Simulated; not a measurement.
# SnPd2ScGaAuLi2, a composed functional: a self-consistent calculation at fixed positions

Program: an electronic-structure code (development build), plane waves with its own PAW datasets. The cell is a stack of two films. It was generated, and needn't be a real material.

## Input

Lengths are in Å, energies in eV and positions fractional. Keys for the starting density, mixing and convergence are left out.

```yaml
crystal:
  lattice:
    - [4.520933, -0.000529, 0.004139]
    - [0.000529, -4.524808, -0.006408]
    - [0.006818, 0.010557, 7.469187]
  atoms:
    - { symbol: Sn, position: [0.304034, 0.902501, 0.128345] }
    - { symbol: Pd, position: [0.289136, 0.413218, 0.350653] }
    - { symbol: Pd, position: [0.735547, 0.902646, 0.353904] }
    - { symbol: Sc, position: [0.801, 0.415069, 0.136889] }
    - { symbol: Ga, position: [0.415616, 0.296825, 0.820632] }
    - { symbol: Au, position: [0.37035, 0.802339, 0.634339] }
    - { symbol: Li, position: [0.863769, 0.783927, 0.819892] }
    - { symbol: Li, position: [0.86878, 0.313466, 0.622556] }
kpoints:
  mp_grid: { grid: [4, 4, 3], shift: [0.0, 0.5, 0.5] }
magnetization:
  spin_polarized: false
scf:
  occupations: { method: fermi_dirac, width: 0.1299 }
  lower_state_search: "off"
hamiltonian:
  pseudopotentials: { kind: paw }
  xc: { exchange: b88, correlation: none }
basis:
  ecutwfc: 420
```

## Result

- Free energy: -39154.0206 eV per cell, -4894.2526 eV per atom (its zero depends on the PAW datasets)
- Energy extrapolated to zero smearing: -39153.9107 eV per cell
- Valence electrons: 99
- k-points at the start of the run: 24
- Spin: not polarised

Electrons near each atom are the smooth valence density's integral over a sphere (radii in Å: Sn 1.40, Pd 1.40, Sc 1.40, Ga 1.40, Au 1.40, Li 1.40). The spheres may overlap, only waves up to 11 Å⁻¹ are summed, and the values aren't ionic charges.

| Atom | Electrons |
|---|---|
| Sn 1 | 12.35 |
| Pd 2 | 17.26 |
| Pd 3 | 17.30 |
| Sc 4 | 9.52 |
| Ga 5 | 11.97 |
| Au 6 | 17.87 |
| Li 7 | 2.71 |
| Li 8 | 2.65 |

Long-wave Fourier components of the smooth valence density, as its integral over the cell times exp(-iG·r), in electrons:

| h k l | d, Å | Re | Im |
|---|---|---|---|
| 0 0 1 | 7.469 | -12.1 | -15.0 |
| 0 1 0 | 4.525 | 2.47 | 6.91 |
| 1 0 0 | 4.521 | -22.6 | -15.0 |
| 0 1 -1 | 3.875 | -2.15 | -10.2 |
| 1 0 1 | 3.871 | 12.8 | -6.79 |
| 0 1 1 | 3.865 | -2.02 | -9.73 |
| 1 0 -1 | 3.865 | -4.54 | 10.7 |
| 0 0 2 | 3.735 | -18.5 | 2.65 |
| 1 1 0 | 3.199 | -4.54 | 4.30 |
| 1 -1 0 | 3.198 | -1.68 | 8.34 |
| 1 -1 1 | 2.943 | 6.18 | -27.8 |
| 1 1 -1 | 2.941 | -1.83 | -16.5 |
| 1 1 1 | 2.939 | 8.76 | -0.94 |
| 1 -1 -1 | 2.936 | -14.5 | -18.7 |

This state isn't known to be the ground state.
